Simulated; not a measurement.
# F6FePb, r2SCAN: a self-consistent calculation at fixed positions

Program: an electronic-structure code (development build), plane waves with its own PAW datasets. The cell is a known structure type with other elements put in, then strained and with its atoms displaced. It was generated, and needn't be a real material.

## Input

Lengths are in Å, energies in eV and positions fractional. Keys for the starting density, mixing and convergence are left out.

```yaml
crystal:
  lattice:
    - [5.01084, -0.001431, -0.019155]
    - [-2.436444, 4.412084, 0.000981]
    - [0.048913, -2.639723, 4.730066]
  atoms:
    - { symbol: F, position: [0.216325, 0.850162, 0.693041] }
    - { symbol: F, position: [0.69342, 0.099148, 0.198448] }
    - { symbol: F, position: [0.606033, 0.499822, 0.74427] }
    - { symbol: F, position: [0.391288, 0.570719, 0.28555] }
    - { symbol: F, position: [0.877924, 0.066207, 0.656812] }
    - { symbol: F, position: [0.160501, 0.879637, 0.302684] }
    - { symbol: Fe, position: [0.987908, 0.014076, 0.988396] }
    - { symbol: Pb, position: [0.518123, 0.975997, 0.508373] }
kpoints:
  mp_grid: { grid: [4, 5, 4], shift: [0.0, 0.5, 0.5] }
magnetization:
  spin_polarized: true
scf:
  occupations: { method: gaussian, width: 0.0257 }
hamiltonian:
  pseudopotentials: { kind: paw }
  xc: r2scan
basis:
  ecutwfc: 500
```

## Result

- Free energy: -21257.9113 eV per cell, -2657.2389 eV per atom (its zero depends on the PAW datasets)
- Energy extrapolated to zero smearing: -21257.9113 eV per cell
- Valence electrons: 72
- k-points at the start of the run: 40
- Spin: collinear
- Total spin moment of the cell: about 4.0 μB

Electrons near each atom are the smooth valence density's integral over a sphere (radii in Å: F 0.96, Fe 1.40, Pb 1.40). The spheres may overlap, only waves up to 11 Å⁻¹ are summed, and the values aren't ionic charges. The spin moments are the program's own, from other spheres that don't overlap.

| Atom | Electrons | Spin moment, μB |
|---|---|---|
| F 1 | 6.91 | 0.03 |
| F 2 | 6.79 | 0.06 |
| F 3 | 6.73 | 0.04 |
| F 4 | 7.09 | 0.01 |
| F 5 | 6.95 | 0.03 |
| F 6 | 6.86 | 0.02 |
| Fe 7 | 15.17 | 3.39 |
| Pb 8 | 14.55 | 0.00 |

Long-wave Fourier components of the smooth valence density, as its integral over the cell times exp(-iG·r), in electrons:

| h k l | d, Å | Re | Im |
|---|---|---|---|
| 0 0 1 | 4.725 | -4.27 | 0.84 |
| 1 0 0 | 4.239 | 0.56 | 0.79 |
| 1 -1 0 | 4.159 | 2.99 | 4.74 |
| 0 1 -1 | 4.133 | 0.03 | -5.72 |
| 0 1 0 | 3.848 | 28.3 | 5.98 |
| 1 -1 1 | 3.666 | 24.6 | 6.84 |
| 1 0 -1 | 3.655 | 22.5 | -0.09 |
| 1 0 1 | 2.817 | 10.4 | 7.04 |
| 1 -1 -1 | 2.765 | 10.5 | -5.44 |
| 0 1 -2 | 2.681 | 19.8 | 2.72 |
| 1 1 -1 | 2.549 | 1.88 | -0.33 |
| 1 -2 1 | 2.517 | 1.52 | -0.67 |
| 2 -1 0 | 2.505 | 3.76 | 0.64 |
| 0 1 1 | 2.454 | 2.33 | -4.65 |

This state isn't known to be the ground state.
